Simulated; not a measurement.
# SbNi2Li3O6, r2SCAN with spin-orbit coupling: a self-consistent calculation at fixed positions

Program: an electronic-structure code (development build), plane waves with its own PAW datasets. The cell is strained, with displaced atoms. It was generated, and needn't be a real material.

## Input

Lengths are in Å, energies in eV and positions fractional. Keys for the starting density, mixing and convergence are left out.

```yaml
crystal:
  lattice:
    - [2.590913, 4.560271, 0.033907]
    - [2.578652, -4.553185, 0.01571]
    - [1.687321, -0.007477, -4.830801]
  atoms:
    - { symbol: Sb, position: [0.998009, 0.000248, 0.992552] }
    - { symbol: Ni, position: [0.339715, 0.66617, 0.99435] }
    - { symbol: Ni, position: [0.668498, 0.344367, 0.994775] }
    - { symbol: Li, position: [0.162422, 0.840182, 0.493036] }
    - { symbol: Li, position: [0.838497, 0.17001, 0.504069] }
    - { symbol: Li, position: [0.506203, 0.508719, 0.495526] }
    - { symbol: O, position: [0.765771, 0.765273, 0.773976] }
    - { symbol: O, position: [0.237336, 0.241914, 0.220899] }
    - { symbol: O, position: [0.415361, 0.097835, 0.779249] }
    - { symbol: O, position: [0.91323, 0.585924, 0.230566] }
    - { symbol: O, position: [0.579414, 0.905535, 0.234738] }
    - { symbol: O, position: [0.100583, 0.410867, 0.772551] }
kpoints:
  mp_grid: { grid: [4, 4, 4], shift: [0.5, 0.5, 0.0] }
magnetization:
  noncollinear: true
  spin_orbit: true
scf:
  occupations: { method: fermi_dirac, width: 0.0125 }
hamiltonian:
  pseudopotentials: { kind: paw_fr }
  xc: r2scan
basis:
  ecutwfc: 500
```

## Result

- Free energy: -22204.3758 eV per cell, -1850.3646 eV per atom (its zero depends on the PAW datasets)
- Energy extrapolated to zero smearing: -22204.3715 eV per cell
- Valence electrons: 96
- k-points at the start of the run: 32
- Spin: spinor wavefunctions, with every site's spin moment under 0.01 μB

Electrons near each atom are the smooth valence density's integral over a sphere (radii in Å: Sb 1.40, Ni 1.38, Li 1.40, O 0.95). The spheres may overlap, only waves up to 11 Å⁻¹ are summed, and the values aren't ionic charges.

| Atom | Electrons |
|---|---|
| Sb 1 | 13.90 |
| Ni 2 | 17.85 |
| Ni 3 | 17.83 |
| Li 4 | 3.05 |
| Li 5 | 3.05 |
| Li 6 | 3.14 |
| O 7 | 5.81 |
| O 8 | 5.76 |
| O 9 | 5.74 |
| O 10 | 5.71 |
| O 11 | 5.70 |
| O 12 | 5.75 |

Long-wave Fourier components of the smooth valence density, as its integral over the cell times exp(-iG·r), in electrons:

| h k l | d, Å | Re | Im |
|---|---|---|---|
| 0 0 1 | 4.847 | 41.0 | 1.42 |
| 1 -1 0 | 4.557 | -1.24 | 0.29 |
| 1 0 0 | 4.321 | -4.18 | 0.08 |
| 0 1 0 | 4.307 | -4.89 | 0.36 |
| 0 1 1 | 3.799 | -4.35 | 0.11 |
| 1 0 1 | 3.799 | -4.59 | -0.08 |
| 1 -1 -1 | 3.326 | -3.07 | -0.91 |
| 1 -1 1 | 3.313 | -3.27 | 0.49 |
| 1 0 -1 | 2.852 | -5.61 | 0.01 |
| 0 1 -1 | 2.843 | -6.47 | -0.10 |
| 2 -1 0 | 2.586 | 29.2 | -0.44 |
| 1 -2 0 | 2.577 | 28.3 | 0.90 |
| 1 1 1 | 2.537 | 21.6 | 0.16 |
| 1 -2 -1 | 2.457 | 14.1 | -0.16 |

A later search on this cell and these settings reached a state 260 meV per atom lower, so the state above isn't the ground state.
